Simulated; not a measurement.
# Mg3Nd, PBE: a self-consistent calculation at fixed positions

Program: an electronic-structure code (development build), plane waves with its own PAW datasets. The cell is a known structure type with other elements put in, then strained and with its atoms displaced. It was generated, and needn't be a real material.

## Input

Lengths are in Å, energies in eV and positions fractional. Keys for the starting density, mixing and convergence are left out.

```yaml
crystal:
  lattice:
    - [0.050841, 3.789935, 3.800578]
    - [3.578283, 0.072653, 3.778766]
    - [3.593342, 3.783181, 0.057595]
  atoms:
    - { symbol: Mg, position: [0.516631, 0.426934, 0.563836] }
    - { symbol: Nd, position: [0.999656, 0.996238, 0.019566] }
    - { symbol: Mg, position: [0.258263, 0.239605, 0.25596] }
    - { symbol: Mg, position: [0.690503, 0.748831, 0.777] }
kpoints:
  mp_grid: { grid: [4, 4, 4], shift: [0.0, 0.0, 0.5] }
magnetization:
  spin_polarized: false
scf:
  occupations: { method: fermi_dirac }
  lower_state_search: "off"
hamiltonian:
  pseudopotentials: { kind: paw }
  xc: pbe
basis:
  ecutwfc: 420
```

## Result

- Free energy: -13100.7769 eV per cell, -3275.1942 eV per atom (its zero depends on the PAW datasets)
- Energy extrapolated to zero smearing: -13100.4360 eV per cell
- Valence electrons: 44
- k-points at the start of the run: 32
- Spin: not polarised

Electrons near each atom are the smooth valence density's integral over a sphere (radii in Å: Mg 1.40, Nd 1.40). The spheres may overlap, only waves up to 11 Å⁻¹ are summed, and the values aren't ionic charges.

| Atom | Electrons |
|---|---|
| Mg 1 | 8.88 |
| Nd 2 | 11.59 |
| Mg 3 | 8.95 |
| Mg 4 | 8.97 |

Long-wave Fourier components of the smooth valence density, as its integral over the cell times exp(-iG·r), in electrons:

| h k l | d, Å | Re | Im |
|---|---|---|---|
| 1 1 1 | 4.326 | 3.01 | -0.35 |
| 1 0 0 | 4.246 | -2.35 | 0.31 |
| 0 0 1 | 4.240 | 2.67 | 1.96 |
| 0 1 0 | 4.216 | 2.31 | -3.39 |
| 1 1 0 | 3.760 | 0.57 | -0.09 |
| 1 0 1 | 3.749 | -0.36 | -5.67 |
| 0 1 1 | 3.560 | 0.27 | 0.69 |
| 2 1 1 | 2.683 | 24.4 | 1.66 |
| 0 1 -1 | 2.627 | 22.8 | 7.68 |
| 1 1 2 | 2.605 | 24.4 | -4.15 |
| 1 2 1 | 2.597 | 24.4 | 3.95 |
| 1 0 -1 | 2.573 | 23.7 | 5.88 |
| 1 -1 0 | 2.559 | 23.3 | -2.04 |
| 2 2 1 | 2.278 | -5.07 | -3.24 |

This state isn't known to be the ground state.
